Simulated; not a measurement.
# Sr2F2V2P2, PBE +U: a self-consistent calculation at fixed positions

Program: an electronic-structure code (development build), plane waves with its own PAW datasets. The cell is a known structure type with other elements put in, at an estimated volume. It was generated, and needn't be a real material.

## Input

Lengths are in Å, energies in eV and positions fractional. Keys for the starting density, mixing and convergence are left out.

```yaml
crystal:
  lattice:
    - [4.01759006, 0.0, 0.0]
    - [0.0, 4.01759006, 0.0]
    - [0.0, 0.0, 8.98020062]
  atoms:
    - { symbol: Sr, position: [0.25, 0.25, 0.3424] }
    - { symbol: Sr, position: [0.75, 0.75, 0.6576] }
    - { symbol: F, position: [0.25, 0.75, 0.5] }
    - { symbol: F, position: [0.75, 0.25, 0.5] }
    - { symbol: V, position: [0.25, 0.75, 0.0] }
    - { symbol: V, position: [0.75, 0.25, 0.0] }
    - { symbol: P, position: [0.75, 0.75, 0.1642] }
    - { symbol: P, position: [0.25, 0.25, 0.8358] }
kpoints:
  mp_grid: { grid: [5, 5, 2], shift: [0.5, 0.5, 0.5] }
magnetization:
  spin_polarized: true
scf:
  occupations: { method: fermi_dirac }
hamiltonian:
  pseudopotentials: { kind: paw }
  xc: pbe
  hubbard:
    projectors: all-electron-ortho-atomic
    sites: [{ species: V, l: d, u_eff: 2.51 }, { species: F, l: p, u_eff: 0.0 }]
    v: [{ species: [V, F], l: [d, p], v: 0.58, r_cut: 5.388 }]
basis:
  ecutwfc: 420
```

## Result

- Free energy: -16047.0617 eV per cell, -2005.8827 eV per atom (its zero depends on the PAW datasets)
- Energy extrapolated to zero smearing: -16047.0160 eV per cell
- Valence electrons: 70
- k-points at the start of the run: 25 (the crystal's symmetry wasn't imposed)
- Spin: collinear
- Total spin moment of the cell: about 0.0 μB

Electrons near each atom are the smooth valence density's integral over a sphere (radii in Å: Sr 1.40, F 0.96, V 1.40, P 1.39). The spheres may overlap, only waves up to 11 Å⁻¹ are summed, and the values aren't ionic charges. The spin moments are the program's own, from other spheres that don't overlap.

| Atom | Electrons | Spin moment, μB |
|---|---|---|
| Sr 1 | 8.07 | 0.00 |
| Sr 2 | 8.07 | 0.00 |
| F 3 | 6.74 | 0.00 |
| F 4 | 6.74 | 0.00 |
| V 5 | 12.20 | -1.98 |
| V 6 | 12.20 | 1.98 |
| P 7 | 4.71 | 0.00 |
| P 8 | 4.71 | 0.00 |

Long-wave Fourier components of the smooth valence density, as its integral over the cell times exp(-iG·r), in electrons:

| h k l | d, Å | Re | Im |
|---|---|---|---|
| 0 0 1 | 8.980 | 5.67 | 0.00 |
| 0 0 2 | 4.490 | 25.0 | 0.00 |
| 0 1 1 | 3.667 | -5.06 | 0.00 |
| 0 1 -1 | 3.667 | 5.06 | 0.00 |
| 1 0 1 | 3.667 | -5.06 | 0.00 |
| 1 0 -1 | 3.667 | 5.06 | 0.00 |
| 0 1 2 | 2.994 | 11.7 | 0.00 |
| 0 1 -2 | 2.994 | -11.7 | 0.00 |
| 1 0 2 | 2.994 | 11.7 | 0.00 |
| 1 0 -2 | 2.994 | -11.7 | 0.00 |
| 0 0 3 | 2.993 | 11.0 | 0.00 |
| 1 1 0 | 2.841 | 14.8 | 0.00 |
| 1 -1 0 | 2.841 | -14.8 | 0.00 |
| 1 1 1 | 2.709 | 8.05 | 0.00 |

This state isn't known to be the ground state.
